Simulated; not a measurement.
# Mg3Sb2, PBE: a self-consistent calculation at fixed positions

Program: an electronic-structure code (development build), plane waves with its own PAW datasets. The cell matches entry 1539537 of the Crystallography Open Database, at 1.046 times its volume per atom.

## Input

Lengths are in Å, energies in eV and positions fractional. Keys for the starting density, mixing and convergence are left out.

```yaml
crystal:
  lattice:
    - [4.651376, 0.0, 0.0]
    - [-2.325688, 4.028211, 0.0]
    - [0.0, 0.0, 7.353681]
  atoms:
    - { symbol: Mg, position: [0.3333, 0.6667, 0.63] }
    - { symbol: Mg, position: [0.6667, 0.3333, 0.37] }
    - { symbol: Sb, position: [0.3333, 0.6667, 0.235] }
    - { symbol: Sb, position: [0.6667, 0.3333, 0.765] }
    - { symbol: Mg, position: [0.0, 0.0, 0.0] }
kpoints:
  mp_grid: { grid: [5, 5, 3], shift: [0.0, 0.0, 0.0] }
magnetization:
  spin_polarized: false
scf:
  occupations: { method: fermi_dirac }
  lower_state_search: "off"
hamiltonian:
  pseudopotentials: { kind: paw }
  xc: pbe
basis:
  ecutwfc: 420
```

## Result

- Free energy: -18742.1896 eV per cell, -3748.4379 eV per atom (its zero depends on the PAW datasets)
- Energy extrapolated to zero smearing: -18742.1818 eV per cell
- Valence electrons: 60
- k-points at the start of the run: 24
- Spin: not polarised

Electrons near each atom are the smooth valence density's integral over a sphere (radii in Å: Mg 1.40, Sb 1.40). The spheres may overlap, only waves up to 11 Å⁻¹ are summed, and the values aren't ionic charges.

| Atom | Electrons |
|---|---|
| Mg 1 | 8.89 |
| Mg 2 | 8.89 |
| Sb 3 | 13.23 |
| Sb 4 | 13.23 |
| Mg 5 | 8.63 |

Long-wave Fourier components of the smooth valence density, as its integral over the cell times exp(-iG·r), in electrons:

| h k l | d, Å | Re | Im |
|---|---|---|---|
| 0 0 1 | 7.354 | -0.88 | 0.00 |
| 0 1 0 | 4.028 | -11.1 | 0.00 |
| 1 0 0 | 4.028 | -11.1 | 0.00 |
| 1 -1 0 | 4.028 | -11.1 | 0.00 |
| 0 0 2 | 3.677 | -13.8 | 0.00 |
| 0 1 1 | 3.533 | 19.6 | 0.00 |
| 0 1 -1 | 3.533 | 3.78 | 0.00 |
| 1 0 1 | 3.533 | 3.78 | 0.00 |
| 1 0 -1 | 3.533 | 19.6 | 0.00 |
| 1 -1 1 | 3.533 | 19.6 | 0.00 |
| 1 -1 -1 | 3.533 | 3.79 | 0.00 |
| 0 1 2 | 2.716 | 29.3 | 0.00 |
| 0 1 -2 | 2.716 | 0.81 | 0.00 |
| 1 0 2 | 2.716 | 0.81 | 0.00 |

This state isn't known to be the ground state.
